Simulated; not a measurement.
# OsMgBa2O6, PBE +U: a self-consistent calculation at fixed positions

Program: an electronic-structure code (development build), plane waves with its own PAW datasets. The cell is a known structure type with other elements put in, at an estimated volume. It was generated, and needn't be a real material.

## Input

Lengths are in Å, energies in eV and positions fractional. Keys for the starting density, mixing and convergence are left out.

```yaml
crystal:
  lattice:
    - [0.0, 4.04251387, 4.04251387]
    - [4.04251387, 0.0, 4.04251387]
    - [4.04251387, 4.04251387, 0.0]
  atoms:
    - { symbol: Os, position: [0.0, 0.0, 0.0], spin: 2.0 }
    - { symbol: Mg, position: [0.5, 0.5, 0.5] }
    - { symbol: Ba, position: [0.25, 0.25, 0.25] }
    - { symbol: Ba, position: [0.75, 0.75, 0.75] }
    - { symbol: O, position: [0.759739369, 0.240260631, 0.240260631] }
    - { symbol: O, position: [0.240260631, 0.759739369, 0.759739369] }
    - { symbol: O, position: [0.240260631, 0.759739369, 0.240260631] }
    - { symbol: O, position: [0.759739369, 0.240260631, 0.759739369] }
    - { symbol: O, position: [0.240260631, 0.240260631, 0.759739369] }
    - { symbol: O, position: [0.759739369, 0.759739369, 0.240260631] }
kpoints:
  mp_grid: { grid: [4, 4, 4], shift: [0.0, 0.0, 0.0] }
magnetization:
  spin_polarized: true
scf:
  occupations: { method: fermi_dirac, width: 0.0185 }
hamiltonian:
  pseudopotentials: { kind: paw }
  xc: pbe
  hubbard:
    projectors: all-electron-ortho-atomic
    sites: [{ species: Os, l: d, u_eff: 2.03 }]
basis:
  ecutwfc: 420
```

## Result

- Free energy: -28617.2285 eV per cell, -2861.7228 eV per atom (its zero depends on the PAW datasets)
- Energy extrapolated to zero smearing: -28617.2247 eV per cell
- Valence electrons: 82
- k-points at the start of the run: 8
- Spin: collinear
- Total spin moment of the cell: about 2.0 μB

Electrons near each atom are the smooth valence density's integral over a sphere (radii in Å: Os 1.40, Mg 1.40, Ba 1.40, O 0.95). The spheres may overlap, only waves up to 11 Å⁻¹ are summed, and the values aren't ionic charges. The spin moments are the program's own, from other spheres that don't overlap.

| Atom | Electrons | Spin moment, μB |
|---|---|---|
| Os 1 | 15.66 | 0.91 |
| Mg 2 | 9.54 | 0.00 |
| Ba 3 | 7.42 | 0.01 |
| Ba 4 | 7.42 | 0.01 |
| O 5 | 5.71 | 0.07 |
| O 6 | 5.71 | 0.07 |
| O 7 | 5.71 | 0.07 |
| O 8 | 5.71 | 0.07 |
| O 9 | 5.71 | 0.07 |
| O 10 | 5.71 | 0.07 |

Eigenvalues of the Hubbard occupation matrices (spin up; spin down):

- Os 1 5d: 0.48 0.48 0.86 0.86 0.86; 0.43 0.43 0.43 0.45 0.45

Long-wave Fourier components of the smooth valence density, as its integral over the cell times exp(-iG·r), in electrons:

| h k l | d, Å | Re | Im |
|---|---|---|---|
| 0 0 1 | 4.668 | 5.76 | 0.00 |
| 0 1 0 | 4.668 | 5.76 | 0.00 |
| 1 0 0 | 4.668 | 5.76 | 0.00 |
| 1 1 1 | 4.668 | 5.76 | 0.00 |
| 0 1 1 | 4.043 | 18.9 | 0.00 |
| 1 0 1 | 4.043 | 18.9 | 0.00 |
| 1 1 0 | 4.043 | 18.9 | 0.00 |
| 0 1 -1 | 2.858 | 13.0 | 0.00 |
| 1 0 -1 | 2.858 | 13.0 | 0.00 |
| 1 1 2 | 2.858 | 13.0 | 0.00 |
| 1 -1 0 | 2.858 | 13.0 | 0.00 |
| 1 2 1 | 2.858 | 13.0 | 0.00 |
| 2 1 1 | 2.858 | 13.0 | 0.00 |
| 0 1 2 | 2.438 | 0.05 | 0.00 |

This state isn't known to be the ground state.
